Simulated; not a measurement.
# SCH4, PBE: a self-consistent calculation at fixed positions

Program: an electronic-structure code (development build), plane waves with its own PAW datasets. The system is an isolated atom, molecule or cluster in a periodic box.

## Input

Lengths are in Å, energies in eV and positions fractional. Keys for the starting density, mixing and convergence are left out.

```yaml
crystal:
  lattice:
    - [13.069424, 0.0, 0.0]
    - [0.0, 14.209398, 0.0]
    - [0.0, 0.0, 13.386407]
  atoms:
    - { symbol: S, position: [0.538040771, 0.432743517, 0.519679671] }
    - { symbol: C, position: [0.520056547, 0.558300575, 0.506205028] }
    - { symbol: H, position: [0.495876432, 0.406098322, 0.431065055] }
    - { symbol: H, position: [0.441520042, 0.572394143, 0.497251637] }
    - { symbol: H, position: [0.549443874, 0.593901678, 0.568934945] }
    - { symbol: H, position: [0.558479958, 0.581758027, 0.44074261] }
kpoints:
  mp_grid: { grid: [1, 1, 1], shift: [0.0, 0.0, 0.0] }
magnetization:
  spin_polarized: false
scf:
  occupations: { method: cold, width: 0.1121 }
  lower_state_search: "off"
hamiltonian:
  pseudopotentials: { kind: paw }
  xc: pbe
basis:
  ecutwfc: 420
```

## Result

- Free energy: -1217.1193 eV per cell, -202.8532 eV per atom (its zero depends on the PAW datasets)
- Energy extrapolated to zero smearing: -1217.1193 eV per cell
- Valence electrons: 14
- k-points at the start of the run: 1
- Spin: not polarised

Electrons near each atom are the smooth valence density's integral over a sphere (radii in Å: S 1.32, C 1.06, H 0.66). The spheres may overlap, only waves up to 11 Å⁻¹ are summed, and the values aren't ionic charges.

| Atom | Electrons |
|---|---|
| S 1 | 5.64 |
| C 2 | 4.62 |
| H 3 | 0.75 |
| H 4 | 0.92 |
| H 5 | 0.92 |
| H 6 | 0.91 |

Long-wave Fourier components of the smooth valence density, as its integral over the cell times exp(-iG·r), in electrons:

| h k l | d, Å | Re | Im |
|---|---|---|---|
| 0 1 0 | 14.209 | -12.3 | -0.17 |
| 0 0 1 | 13.386 | -13.3 | 0.56 |
| 1 0 0 | 13.069 | -13.1 | 2.15 |
| 0 1 1 | 9.744 | 11.7 | -0.36 |
| 0 1 -1 | 9.744 | 11.6 | 0.62 |
| 1 1 0 | 9.619 | 11.7 | -1.76 |
| 1 -1 0 | 9.619 | 11.3 | -2.00 |
| 1 0 1 | 9.351 | 12.3 | -2.54 |
| 1 0 -1 | 9.351 | 12.6 | -1.51 |
| 1 1 1 | 7.812 | -11.0 | 2.19 |
| 1 1 -1 | 7.812 | -11.3 | 1.19 |
| 1 -1 1 | 7.812 | -10.6 | 2.26 |
| 1 -1 -1 | 7.812 | -10.9 | 1.44 |
| 0 2 0 | 7.105 | 7.88 | 0.09 |

This state isn't known to be the ground state.
